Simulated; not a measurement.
# Cu2S6, LDA: a self-consistent calculation at fixed positions

Program: an electronic-structure code (development build), plane waves with its own PAW datasets. The cell is a known structure type with other elements put in, at an estimated volume. It was generated, and needn't be a real material.

## Input

Lengths are in Å, energies in eV and positions fractional. Keys for the starting density, mixing and convergence are left out.

```yaml
crystal:
  lattice:
    - [5.89723736, 0.0, 0.0]
    - [-2.94861868, 5.10716498, 0.0]
    - [-2.94861868, 1.70238833, 5.31435715]
  atoms:
    - { symbol: Cu, position: [0.0, 0.0, 0.0], spin: 1, spin_axis: [-0.03407, -0.61887, 0.78475] }
    - { symbol: Cu, position: [0.5, 0.5, 0.5], spin: 1, spin_axis: [0.14168, -0.58446, 0.79896] }
    - { symbol: S, position: [0.1244, 0.25, 0.25] }
    - { symbol: S, position: [0.75, 0.6244, 0.25] }
    - { symbol: S, position: [0.3756, 0.8756, 0.25] }
    - { symbol: S, position: [0.8756, 0.75, 0.75] }
    - { symbol: S, position: [0.25, 0.3756, 0.75] }
    - { symbol: S, position: [0.6244, 0.1244, 0.75] }
kpoints:
  mp_grid: { grid: [4, 4, 4], shift: [0.0, 0.0, 0.5] }
magnetization:
  noncollinear: true
  spin_orbit: false
scf:
  occupations: { method: fermi_dirac }
hamiltonian:
  pseudopotentials: { kind: paw }
  xc: lda
basis:
  ecutwfc: 420
```

## Result

- Free energy: -18323.1908 eV per cell, -2290.3989 eV per atom (its zero depends on the PAW datasets)
- Energy extrapolated to zero smearing: -18323.0191 eV per cell
- Valence electrons: 74
- k-points at the start of the run: 10
- Spin: spinor wavefunctions, with every site's spin moment under 0.01 μB

Electrons near each atom are the smooth valence density's integral over a sphere (radii in Å: Cu 1.40, S 1.32). The spheres may overlap, only waves up to 11 Å⁻¹ are summed, and the values aren't ionic charges.

| Atom | Electrons |
|---|---|
| Cu 1 | 19.15 |
| Cu 2 | 19.15 |
| S 3 | 5.02 |
| S 4 | 5.02 |
| S 5 | 5.02 |
| S 6 | 5.02 |
| S 7 | 5.02 |
| S 8 | 5.02 |

Long-wave Fourier components of the smooth valence density, as its integral over the cell times exp(-iG·r), in electrons:

| h k l | d, Å | Re | Im |
|---|---|---|---|
| 0 1 1 | 4.300 | 35.8 | 0.00 |
| 1 0 -1 | 4.300 | 35.8 | 0.00 |
| 1 -1 0 | 4.300 | 35.8 | 0.00 |
| 0 1 -1 | 3.142 | 27.2 | 0.00 |
| 1 0 1 | 3.142 | 27.2 | 0.00 |
| 1 -1 -2 | 3.142 | 27.2 | 0.00 |
| 1 -2 -1 | 2.949 | 21.8 | 0.00 |
| 1 1 0 | 2.949 | 21.8 | 0.00 |
| 2 -1 -1 | 2.949 | 21.8 | 0.00 |
| 0 0 2 | 2.657 | 15.5 | 0.00 |
| 1 1 1 | 2.578 | -8.86 | 0.00 |
| 1 -2 0 | 2.578 | -8.86 | 0.00 |
| 1 -2 -2 | 2.578 | 8.86 | 0.00 |
| 1 1 -1 | 2.578 | 8.86 | 0.00 |

This state isn't known to be the ground state.
